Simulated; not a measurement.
# Co6MnO8, a composed functional: a self-consistent calculation at fixed positions

Program: an electronic-structure code (development build), plane waves with its own PAW datasets. The cell is a known structure type with other elements put in, at an estimated volume. It was generated, and needn't be a real material.

## Input

Lengths are in Å, energies in eV and positions fractional. Keys for the starting density, mixing and convergence are left out.

```yaml
crystal:
  lattice:
    - [0.0, 4.18303541, 4.18303541]
    - [4.18303541, 0.0, 4.18303541]
    - [4.18303541, 4.18303541, 0.0]
  atoms:
    - { symbol: Co, position: [0.5, 0.0, 0.0] }
    - { symbol: Co, position: [0.5, 0.0, 0.5] }
    - { symbol: Co, position: [0.0, 0.5, 0.5] }
    - { symbol: Co, position: [0.0, 0.5, 0.0] }
    - { symbol: Co, position: [0.5, 0.5, 0.0] }
    - { symbol: Co, position: [0.0, 0.0, 0.5] }
    - { symbol: Mn, position: [0.0, 0.0, 0.0] }
    - { symbol: O, position: [0.25, 0.25, 0.25] }
    - { symbol: O, position: [0.75, 0.75, 0.75] }
    - { symbol: O, position: [0.769, 0.231, 0.231] }
    - { symbol: O, position: [0.231, 0.769, 0.231] }
    - { symbol: O, position: [0.231, 0.769, 0.769] }
    - { symbol: O, position: [0.769, 0.231, 0.769] }
    - { symbol: O, position: [0.231, 0.231, 0.769] }
    - { symbol: O, position: [0.769, 0.769, 0.231] }
kpoints:
  mp_grid: { grid: [4, 4, 4], shift: [0.0, 0.0, 0.0] }
magnetization:
  spin_polarized: false
scf:
  occupations: { method: fermi_dirac, width: 0.0127 }
  lower_state_search: "off"
hamiltonian:
  pseudopotentials: { kind: paw }
  xc: { exchange: r2scan, correlation: pbe }
basis:
  ecutwfc: 500
```

## Result

- Free energy: -39229.2729 eV per cell, -2615.2849 eV per atom (its zero depends on the PAW datasets)
- Energy extrapolated to zero smearing: -39229.2666 eV per cell
- Valence electrons: 165
- k-points at the start of the run: 8
- Spin: not polarised

Electrons near each atom are the smooth valence density's integral over a sphere (radii in Å: Co 1.39, Mn 1.40, O 0.95). The spheres may overlap, only waves up to 11 Å⁻¹ are summed, and the values aren't ionic charges.

| Atom | Electrons |
|---|---|
| Co 1 | 16.63 |
| Co 2 | 16.63 |
| Co 3 | 16.63 |
| Co 4 | 16.63 |
| Co 5 | 16.63 |
| Co 6 | 16.63 |
| Mn 7 | 15.84 |
| O 8 | 5.73 |
| O 9 | 5.73 |
| O 10 | 5.71 |
| O 11 | 5.71 |
| O 12 | 5.71 |
| O 13 | 5.71 |
| O 14 | 5.71 |
| O 15 | 5.71 |

Long-wave Fourier components of the smooth valence density, as its integral over the cell times exp(-iG·r), in electrons:

| h k l | d, Å | Re | Im |
|---|---|---|---|
| 0 0 1 | 4.830 | 16.5 | 0.00 |
| 0 1 0 | 4.830 | 16.5 | 0.00 |
| 1 0 0 | 4.830 | 16.5 | 0.00 |
| 1 1 1 | 4.830 | 16.5 | 0.00 |
| 0 1 1 | 4.183 | -15.9 | 0.00 |
| 1 0 1 | 4.183 | -15.9 | 0.00 |
| 1 1 0 | 4.183 | -15.9 | 0.00 |
| 0 1 -1 | 2.958 | -14.1 | 0.00 |
| 1 0 -1 | 2.958 | -14.1 | 0.00 |
| 1 1 2 | 2.958 | -14.1 | 0.00 |
| 1 2 1 | 2.958 | -14.1 | 0.00 |
| 1 -1 0 | 2.958 | -14.1 | 0.00 |
| 2 1 1 | 2.958 | -14.1 | 0.00 |
| 0 1 2 | 2.522 | 8.32 | 0.00 |

This state isn't known to be the ground state.
